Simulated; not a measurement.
# HgSb2O6, PBE: a self-consistent calculation at fixed positions

Program: an electronic-structure code (development build), plane waves with its own PAW datasets. The cell is a known structure type with other elements put in, at an estimated volume. It was generated, and needn't be a real material.

## Input

Lengths are in Å, energies in eV and positions fractional. Keys for the starting density, mixing and convergence are left out.

```yaml
crystal:
  lattice:
    - [2.600239, 4.503744, 0.0]
    - [-2.600239, 4.503744, 0.0]
    - [0.0, 0.0, 5.292702]
  atoms:
    - { symbol: Hg, position: [0.0, 0.0, 0.0] }
    - { symbol: Sb, position: [0.33333, 0.33334, 0.5] }
    - { symbol: Sb, position: [0.66667, 0.66666, 0.5] }
    - { symbol: O, position: [0.3798, 0.6202, 0.3035] }
    - { symbol: O, position: [0.0, 0.3798, 0.3035] }
    - { symbol: O, position: [0.6202, 0.0, 0.3035] }
    - { symbol: O, position: [0.0, 0.6202, 0.6965] }
    - { symbol: O, position: [0.6202, 0.3798, 0.6965] }
    - { symbol: O, position: [0.3798, 0.0, 0.6965] }
kpoints:
  mp_grid: { grid: [4, 4, 4], shift: [0.0, 0.0, 0.5] }
magnetization:
  spin_polarized: false
scf:
  occupations: { method: fermi_dirac }
  lower_state_search: "off"
hamiltonian:
  pseudopotentials: { kind: paw }
  xc: pbe
basis:
  ecutwfc: 420
```

## Result

- Free energy: -30180.9033 eV per cell, -3353.4337 eV per atom (its zero depends on the PAW datasets)
- Energy extrapolated to zero smearing: -30180.9031 eV per cell
- Valence electrons: 86
- k-points at the start of the run: 10
- Spin: not polarised

Electrons near each atom are the smooth valence density's integral over a sphere (radii in Å: Hg 1.40, Sb 1.40, O 0.95). The spheres may overlap, only waves up to 11 Å⁻¹ are summed, and the values aren't ionic charges.

| Atom | Electrons |
|---|---|
| Hg 1 | 18.18 |
| Sb 2 | 14.47 |
| Sb 3 | 14.47 |
| O 4 | 5.81 |
| O 5 | 5.81 |
| O 6 | 5.81 |
| O 7 | 5.81 |
| O 8 | 5.81 |
| O 9 | 5.81 |

Long-wave Fourier components of the smooth valence density, as its integral over the cell times exp(-iG·r), in electrons:

| h k l | d, Å | Re | Im |
|---|---|---|---|
| 0 0 1 | 5.293 | -18.1 | 0.00 |
| 0 1 0 | 4.504 | -0.23 | 0.00 |
| 1 0 0 | 4.504 | -0.23 | 0.00 |
| 1 1 0 | 4.504 | -0.23 | 0.00 |
| 0 1 1 | 3.430 | 24.7 | 0.00 |
| 0 1 -1 | 3.430 | 24.7 | 0.00 |
| 1 0 1 | 3.430 | 24.7 | 0.00 |
| 1 0 -1 | 3.430 | 24.7 | 0.00 |
| 1 1 1 | 3.430 | 24.7 | 0.00 |
| 1 1 -1 | 3.430 | 24.7 | 0.00 |
| 0 0 2 | 2.646 | 7.84 | 0.00 |
| 1 2 0 | 2.600 | 15.1 | 0.00 |
| 1 -1 0 | 2.600 | 15.1 | 0.00 |
| 2 1 0 | 2.600 | 15.1 | 0.00 |

This state isn't known to be the ground state.
